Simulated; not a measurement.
# HoCo5, PBE: a self-consistent calculation at fixed positions

Program: an electronic-structure code (development build), plane waves with its own PAW datasets. The cell is a known structure type with other elements put in, then strained and with its atoms displaced. It was generated, and needn't be a real material.

## Input

Lengths are in Å, energies in eV and positions fractional. Keys for the starting density, mixing and convergence are left out.

```yaml
crystal:
  lattice:
    - [2.496642, 4.312246, 0.125351]
    - [-2.606089, 4.375435, 0.018805]
    - [0.08416, 0.065741, 3.798794]
  atoms:
    - { symbol: Ho, position: [0.999509, 0.95137, 0.022388] }
    - { symbol: Co, position: [0.498479, 0.551618, 0.45522] }
    - { symbol: Co, position: [0.552816, 0.97598, 0.557745] }
    - { symbol: Co, position: [0.004862, 0.490867, 0.450135] }
    - { symbol: Co, position: [0.307048, 0.354766, 0.979747] }
    - { symbol: Co, position: [0.645714, 0.664233, 0.991343] }
kpoints:
  mp_grid: { grid: [4, 4, 5], shift: [0.0, 0.0, 0.5] }
magnetization:
  spin_polarized: true
scf:
  occupations: { method: fermi_dirac, width: 0.0576 }
hamiltonian:
  pseudopotentials: { kind: paw }
  xc: pbe
basis:
  ecutwfc: 420
```

## Result

- Free energy: -36949.1479 eV per cell, -6158.1913 eV per atom (its zero depends on the PAW datasets)
- Energy extrapolated to zero smearing: -36949.1029 eV per cell
- Valence electrons: 106
- k-points at the start of the run: 42
- Spin: collinear
- Total spin moment of the cell: about 11.0 μB

Electrons near each atom are the smooth valence density's integral over a sphere (radii in Å: Ho 1.40, Co 1.39). The spheres may overlap, only waves up to 11 Å⁻¹ are summed, and the values aren't ionic charges. The spin moments are the program's own, from other spheres that don't overlap.

| Atom | Electrons | Spin moment, μB |
|---|---|---|
| Ho 1 | 18.98 | 3.62 |
| Co 2 | 17.13 | 1.50 |
| Co 3 | 16.91 | 1.51 |
| Co 4 | 17.00 | 1.55 |
| Co 5 | 16.91 | 1.61 |
| Co 6 | 17.28 | 1.54 |

Long-wave Fourier components of the smooth valence density, as its integral over the cell times exp(-iG·r), in electrons:

| h k l | d, Å | Re | Im |
|---|---|---|---|
| 0 1 0 | 4.447 | -14.6 | 12.1 |
| 1 0 0 | 4.347 | -11.3 | 2.13 |
| 1 1 0 | 4.341 | -12.3 | 1.61 |
| 0 0 1 | 3.795 | 3.45 | -2.88 |
| 1 0 1 | 2.939 | 11.7 | -12.4 |
| 0 1 -1 | 2.916 | 8.75 | -8.42 |
| 1 1 1 | 2.907 | 11.2 | -1.77 |
| 0 1 1 | 2.858 | 11.5 | 8.26 |
| 1 1 -1 | 2.809 | 15.0 | 11.2 |
| 1 0 -1 | 2.784 | 12.5 | 2.31 |
| 1 -1 0 | 2.549 | 22.9 | 11.3 |
| 1 2 0 | 2.545 | 23.1 | 15.6 |
| 2 1 0 | 2.489 | 20.7 | 6.83 |
| 0 2 0 | 2.224 | 29.5 | 4.90 |

This state isn't known to be the ground state. An open f shell has many self-consistent states, and a run often ends in a higher one.
